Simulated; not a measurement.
# La2Se4V2O2, PBE: a self-consistent calculation at fixed positions

Program: an electronic-structure code (development build), plane waves with its own PAW datasets. The cell is strained, with displaced atoms. It was generated, and needn't be a real material.

## Input

Lengths are in Å, energies in eV and positions fractional. Keys for the starting density, mixing and convergence are left out.

```yaml
crystal:
  lattice:
    - [-0.008153, 3.88129, -0.00336]
    - [5.869973, -1.952931, -0.007451]
    - [0.041432, 0.007235, -8.394466]
  atoms:
    - { symbol: La, position: [0.26473, 0.446761, 0.825658] }
    - { symbol: La, position: [0.755605, 0.533108, 0.184779] }
    - { symbol: Se, position: [0.93519, 0.903052, 0.805703] }
    - { symbol: Se, position: [0.96205, 0.107723, 0.207856] }
    - { symbol: Se, position: [0.605818, 0.297575, 0.541054] }
    - { symbol: Se, position: [0.33936, 0.728688, 0.451011] }
    - { symbol: V, position: [0.494031, 0.004014, 0.992561] }
    - { symbol: V, position: [0.037812, 0.027347, 0.496609] }
    - { symbol: O, position: [0.717804, 0.321586, 0.942944] }
    - { symbol: O, position: [0.365261, 0.692223, 0.04859] }
kpoints:
  mp_grid: { grid: [5, 3, 2], shift: [0.0, 0.0, 0.0] }
magnetization:
  spin_polarized: false
scf:
  occupations: { method: fermi_dirac }
  lower_state_search: "off"
hamiltonian:
  pseudopotentials: { kind: paw }
  xc: pbe
basis:
  ecutwfc: 420
```

## Result

- Free energy: -41348.0596 eV per cell, -4134.8060 eV per atom (its zero depends on the PAW datasets)
- Energy extrapolated to zero smearing: -41347.8393 eV per cell
- Valence electrons: 124
- k-points at the start of the run: 16
- Spin: not polarised

Electrons near each atom are the smooth valence density's integral over a sphere (radii in Å: La 1.40, Se 1.40, V 1.40, O 0.95). The spheres may overlap, only waves up to 11 Å⁻¹ are summed, and the values aren't ionic charges.

| Atom | Electrons |
|---|---|
| La 1 | 8.33 |
| La 2 | 8.25 |
| Se 3 | 15.15 |
| Se 4 | 15.17 |
| Se 5 | 15.15 |
| Se 6 | 15.06 |
| V 7 | 12.62 |
| V 8 | 12.11 |
| O 9 | 5.79 |
| O 10 | 5.74 |

Long-wave Fourier components of the smooth valence density, as its integral over the cell times exp(-iG·r), in electrons:

| h k l | d, Å | Re | Im |
|---|---|---|---|
| 0 0 1 | 8.394 | -0.97 | -0.78 |
| 0 1 0 | 5.866 | 19.2 | -3.26 |
| 0 1 1 | 4.823 | 0.99 | 1.68 |
| 0 1 -1 | 4.794 | 4.02 | 1.26 |
| 0 0 2 | 4.197 | 21.1 | 5.25 |
| 1 -1 0 | 3.689 | 2.56 | 3.47 |
| 1 0 0 | 3.680 | 2.09 | 3.46 |
| 0 1 2 | 3.424 | -11.7 | 2.85 |
| 0 1 -2 | 3.403 | 14.0 | -3.10 |
| 1 -1 -1 | 3.378 | -14.2 | 1.27 |
| 1 -1 1 | 3.377 | 6.42 | 11.9 |
| 1 0 1 | 3.375 | -0.80 | 5.39 |
| 1 0 -1 | 3.366 | 0.46 | 9.22 |
| 0 2 0 | 2.933 | 3.12 | 0.99 |

This state isn't known to be the ground state.
